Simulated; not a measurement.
# AuAsSn, r2SCAN: a self-consistent calculation at fixed positions

Program: an electronic-structure code (development build), plane waves with its own PAW datasets. The cell is a known structure type with other elements put in, then strained and with its atoms displaced. It was generated, and needn't be a real material.

## Input

Lengths are in Å, energies in eV and positions fractional. Keys for the starting density, mixing and convergence are left out.

```yaml
crystal:
  lattice:
    - [0.039948, 3.12917, 3.092241]
    - [3.253344, -0.064677, 3.196866]
    - [3.160326, 3.140776, 0.028341]
  atoms:
    - { symbol: Au, position: [0.218185, 0.276505, 0.251527] }
    - { symbol: As, position: [0.513888, 0.470136, 0.483729] }
    - { symbol: Sn, position: [0.018043, 0.963006, 0.984341] }
kpoints:
  mp_grid: { grid: [5, 5, 5], shift: [0.5, 0.0, 0.0] }
magnetization:
  spin_polarized: false
scf:
  occupations: { method: fermi_dirac }
  lower_state_search: "off"
hamiltonian:
  pseudopotentials: { kind: paw }
  xc: r2scan
basis:
  ecutwfc: 500
```

## Result

- Free energy: -24066.0325 eV per cell, -8022.0108 eV per atom (its zero depends on the PAW datasets)
- Energy extrapolated to zero smearing: -24066.0157 eV per cell
- Valence electrons: 48
- k-points at the start of the run: 63
- Spin: not polarised

Electrons near each atom are the smooth valence density's integral over a sphere (radii in Å: Au 1.40, As 1.40, Sn 1.40). The spheres may overlap, only waves up to 11 Å⁻¹ are summed, and the values aren't ionic charges.

| Atom | Electrons |
|---|---|
| Au 1 | 18.12 |
| As 2 | 14.05 |
| Sn 3 | 12.32 |

Long-wave Fourier components of the smooth valence density, as its integral over the cell times exp(-iG·r), in electrons:

| h k l | d, Å | Re | Im |
|---|---|---|---|
| 0 1 0 | 3.751 | -4.13 | -13.5 |
| 1 1 1 | 3.651 | -2.13 | 13.3 |
| 0 0 1 | 3.608 | -1.94 | -13.7 |
| 1 0 0 | 3.589 | 0.81 | -13.3 |
| 0 1 1 | 3.184 | 5.96 | 7.90 |
| 1 0 1 | 3.166 | 6.86 | -2.28 |
| 1 1 0 | 3.128 | 6.50 | 1.62 |
| 1 2 1 | 2.280 | 21.5 | 4.48 |
| 1 -1 0 | 2.263 | 21.4 | -1.14 |
| 0 1 -1 | 2.252 | 22.3 | 0.15 |
| 1 1 2 | 2.228 | 21.6 | 4.33 |
| 2 1 1 | 2.199 | 21.6 | 3.35 |
| 1 0 -1 | 2.186 | 21.3 | -0.98 |
| 0 2 1 | 1.952 | 0.40 | 5.81 |

This state isn't known to be the ground state.
